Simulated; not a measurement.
# SrO6GeTe, r2SCAN0: a self-consistent calculation at fixed positions

Program: an electronic-structure code (development build), plane waves with its own PAW datasets. The cell matches entry 1522217 of the Crystallography Open Database, at 0.985 times its volume per atom.

## Input

Lengths are in Å, energies in eV and positions fractional. Keys for the starting density, mixing and convergence are left out.

```yaml
crystal:
  lattice:
    - [2.520161, 4.365047, 0.0]
    - [-2.520161, 4.365047, 0.0]
    - [0.0, 0.0, 5.37691]
  atoms:
    - { symbol: Sr, position: [0.0, 0.0, 0.0] }
    - { symbol: O, position: [0.38, 0.625, 0.3111] }
    - { symbol: O, position: [0.995, 0.38, 0.3111] }
    - { symbol: O, position: [0.625, 0.995, 0.3111] }
    - { symbol: O, position: [0.995, 0.625, 0.6889] }
    - { symbol: O, position: [0.625, 0.38, 0.6889] }
    - { symbol: O, position: [0.38, 0.995, 0.6889] }
    - { symbol: Ge, position: [0.6667, 0.6666, 0.5] }
    - { symbol: Te, position: [0.3333, 0.3334, 0.5] }
kpoints:
  mp_grid: { grid: [3, 3, 2], shift: [0, 0, 0] }
magnetization:
  spin_polarized: false
scf:
  occupations: { method: cold, width: 0.115 }
hamiltonian:
  pseudopotentials: { kind: paw }
  xc: r2scan0
basis:
  ecutwfc: 500
```

## Result

The hybrid ran on the mesh above. Its free energy and density were then corrected to a 4×4×4 mesh, by adding the change that an r2SCAN run showed between the two meshes.

- Free energy: -18262.6114 eV per cell, -2029.1790 eV per atom (its zero depends on the PAW datasets)
- Valence electrons: 76
- k-points at the start of the run: 8
- Spin: not polarised

Electrons near each atom are the smooth valence density's integral over a sphere (radii in Å: Sr 1.40, O 0.95, Ge 1.40, Te 1.40). The spheres may overlap, only waves up to 11 Å⁻¹ are summed, and the values aren't ionic charges.

| Atom | Electrons |
|---|---|
| Sr 1 | 7.98 |
| O 2 | 5.89 |
| O 3 | 5.89 |
| O 4 | 5.89 |
| O 5 | 5.89 |
| O 6 | 5.89 |
| O 7 | 5.89 |
| Ge 8 | 14.87 |
| Te 9 | 15.62 |

Long-wave Fourier components of the smooth valence density, as its integral over the cell times exp(-iG·r), in electrons:

| h k l | d, Å | Re | Im |
|---|---|---|---|
| 0 0 1 | 5.377 | -29.9 | 0.00 |
| 1 1 0 | 4.365 | -9.45 | -0.17 |
| 1 0 0 | 4.365 | -9.45 | 0.17 |
| 0 1 0 | 4.365 | -9.46 | 0.17 |
| 1 1 1 | 3.389 | 16.8 | 0.26 |
| 1 1 -1 | 3.389 | 16.8 | 0.26 |
| 1 0 1 | 3.389 | 16.8 | -0.26 |
| 1 0 -1 | 3.389 | 16.8 | -0.26 |
| 0 1 1 | 3.389 | 16.8 | -0.26 |
| 0 1 -1 | 3.389 | 16.8 | -0.26 |
| 0 0 2 | 2.688 | 3.14 | 0.00 |
| 2 1 0 | 2.520 | 8.82 | 0.00 |
| 1 2 0 | 2.520 | 8.82 | 0.00 |
| 1 -1 0 | 2.520 | 8.82 | 0.00 |

This state isn't known to be the ground state.
